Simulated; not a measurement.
# C8Ba6, PBE: a self-consistent calculation at fixed positions

Program: an electronic-structure code (development build), plane waves with its own PAW datasets. The cell is a known structure type with other elements put in, then strained and with its atoms displaced. It was generated, and needn't be a real material.

## Input

Lengths are in Å, energies in eV and positions fractional. Keys for the starting density, mixing and convergence are left out.

```yaml
crystal:
  lattice:
    - [-6.869853, -0.125216, 2.861152]
    - [-0.041237, 0.005195, 5.622725]
    - [0.136328, 8.360015, 2.819064]
  atoms:
    - { symbol: C, position: [0.323818, 0.459301, 0.852277] }
    - { symbol: C, position: [0.696948, 0.554493, 0.15275] }
    - { symbol: C, position: [0.201077, 0.038912, 0.323605] }
    - { symbol: C, position: [0.817871, 0.548059, 0.636783] }
    - { symbol: C, position: [0.852512, 0.823751, 0.014088] }
    - { symbol: C, position: [0.139674, 0.683475, 0.991569] }
    - { symbol: C, position: [0.644105, 0.897601, 0.500328] }
    - { symbol: C, position: [0.361819, 0.065328, 0.487862] }
    - { symbol: Ba, position: [0.506495, 0.162165, 0.166318] }
    - { symbol: Ba, position: [0.439495, 0.844031, 0.867448] }
    - { symbol: Ba, position: [0.993508, 0.929054, 0.67681] }
    - { symbol: Ba, position: [0.986745, 0.572988, 0.342052] }
    - { symbol: Ba, position: [0.993457, 0.246338, 0.033769] }
    - { symbol: Ba, position: [0.497216, 0.507377, 0.454444] }
kpoints:
  mp_grid: { grid: [3, 4, 2], shift: [0.5, 0.5, 0.5] }
magnetization:
  spin_polarized: false
scf:
  occupations: { method: fermi_dirac }
  lower_state_search: "off"
hamiltonian:
  pseudopotentials: { kind: paw }
  xc: pbe
basis:
  ecutwfc: 420
```

## Result

- Free energy: -37686.6082 eV per cell, -2691.9006 eV per atom (its zero depends on the PAW datasets)
- Energy extrapolated to zero smearing: -37686.4350 eV per cell
- Valence electrons: 92
- k-points at the start of the run: 12
- Spin: not polarised

Electrons near each atom are the smooth valence density's integral over a sphere (radii in Å: C 1.06, Ba 1.40). The spheres may overlap, only waves up to 11 Å⁻¹ are summed, and the values aren't ionic charges.

| Atom | Electrons |
|---|---|
| C 1 | 3.29 |
| C 2 | 3.35 |
| C 3 | 3.34 |
| C 4 | 3.28 |
| C 5 | 3.29 |
| C 6 | 3.36 |
| C 7 | 3.35 |
| C 8 | 3.33 |
| Ba 9 | 7.45 |
| Ba 10 | 7.43 |
| Ba 11 | 7.40 |
| Ba 12 | 7.45 |
| Ba 13 | 7.47 |
| Ba 14 | 7.42 |

Long-wave Fourier components of the smooth valence density, as its integral over the cell times exp(-iG·r), in electrons:

| h k l | d, Å | Re | Im |
|---|---|---|---|
| 0 0 1 | 8.353 | 2.10 | -5.81 |
| 1 0 0 | 6.845 | 0.23 | -1.21 |
| 1 0 -1 | 5.394 | 1.95 | -4.16 |
| 1 0 1 | 5.200 | 6.72 | -0.11 |
| 1 1 0 | 5.007 | -5.54 | -2.67 |
| 1 1 1 | 4.972 | 1.24 | 8.73 |
| 0 1 1 | 4.965 | -7.72 | 2.37 |
| 0 1 0 | 4.920 | 0.08 | 6.48 |
| 0 0 2 | 4.176 | 8.69 | 1.77 |
| 1 1 -1 | 3.835 | 1.36 | -6.30 |
| 0 1 2 | 3.822 | -7.75 | -3.75 |
| 1 1 2 | 3.788 | 1.38 | -2.73 |
| 0 1 -1 | 3.760 | 8.33 | -5.61 |
| 1 0 -2 | 3.626 | -14.0 | 6.46 |

This state isn't known to be the ground state.
